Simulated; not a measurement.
# C4Nd2, a composed functional +U: a self-consistent calculation at fixed positions

Program: an electronic-structure code (development build), plane waves with its own PAW datasets. The cell matches entry 1528323 of the Crystallography Open Database, at 1.015 times its volume per atom.

## Input

Lengths are in Å, energies in eV and positions fractional. Keys for the starting density, mixing and convergence are left out.

```yaml
crystal:
  lattice:
    - [0.0, 3.83869692, 0.0]
    - [1.91934846, -1.91934846, 3.21063786]
    - [-3.83869692, 0.0, 6.42127573]
  atoms:
    - { symbol: C, position: [0.1995, 0.399, 0.1995] }
    - { symbol: C, position: [0.6995, 0.399, 0.6995] }
    - { symbol: C, position: [0.3005, 0.601, 0.3005] }
    - { symbol: C, position: [0.8005, 0.601, 0.8005] }
    - { symbol: Nd, position: [0.0, 0.0, 0.0], spin: 3.0 }
    - { symbol: Nd, position: [0.5, 0.0, 0.5], spin: -3.0 }
kpoints:
  mp_grid: { grid: [5, 6, 3], shift: [0.0, 0.0, 0.0] }
magnetization:
  spin_polarized: true
scf:
  occupations: { method: gaussian, width: 0.0496 }
hamiltonian:
  pseudopotentials: { kind: paw }
  xc:
    exchange: { pbe: { weight: 1.0, kappa: 1.097, mu: 0.2674 } }
    correlation: { pbe: 1.0 }
  hubbard:
    projectors: all-electron-ortho-atomic
    sites: [{ species: Nd, l: f, u_eff: 2.69 }]
basis:
  ecutwfc: 420
```

## Result

- Free energy: -15795.5891 eV per cell, -2632.5982 eV per atom (its zero depends on the PAW datasets)
- Energy extrapolated to zero smearing: -15795.5882 eV per cell
- Valence electrons: 44
- k-points at the start of the run: 46
- Spin: collinear
- Total spin moment of the cell: about 0.0 μB

Electrons near each atom are the smooth valence density's integral over a sphere (radii in Å: C 1.06, Nd 1.40). The spheres may overlap, only waves up to 11 Å⁻¹ are summed, and the values aren't ionic charges. The spin moments are the program's own, from other spheres that don't overlap.

| Atom | Electrons | Spin moment, μB |
|---|---|---|
| C 1 | 4.22 | -0.01 |
| C 2 | 4.22 | 0.01 |
| C 3 | 4.22 | 0.01 |
| C 4 | 4.22 | -0.01 |
| Nd 5 | 11.48 | 3.00 |
| Nd 6 | 11.48 | -3.00 |

Long-wave Fourier components of the smooth valence density, as its integral over the cell times exp(-iG·r), in electrons:

| h k l | d, Å | Re | Im |
|---|---|---|---|
| 0 0 2 | 3.295 | 6.21 | 0.00 |
| 1 0 1 | 3.295 | 6.21 | 0.00 |
| 1 -1 -1 | 3.295 | 6.21 | 0.00 |
| 0 1 0 | 3.295 | 6.21 | 0.00 |
| 0 1 2 | 3.211 | 16.7 | 0.00 |
| 1 0 -1 | 2.714 | 20.2 | 0.00 |
| 1 -1 1 | 2.714 | 20.2 | 0.00 |
| 1 0 3 | 2.073 | 8.45 | 0.00 |
| 1 -1 -3 | 2.073 | 8.46 | 0.00 |
| 1 1 1 | 2.073 | 8.46 | 0.00 |
| 1 -2 -1 | 2.073 | 8.46 | 0.00 |
| 2 -1 0 | 1.919 | 10.1 | 0.00 |
| 0 1 -2 | 1.919 | 10.1 | 0.00 |
| 0 1 4 | 1.869 | 6.45 | 0.00 |

This state isn't known to be the ground state. An open f shell has many self-consistent states, and a run often ends in a higher one.
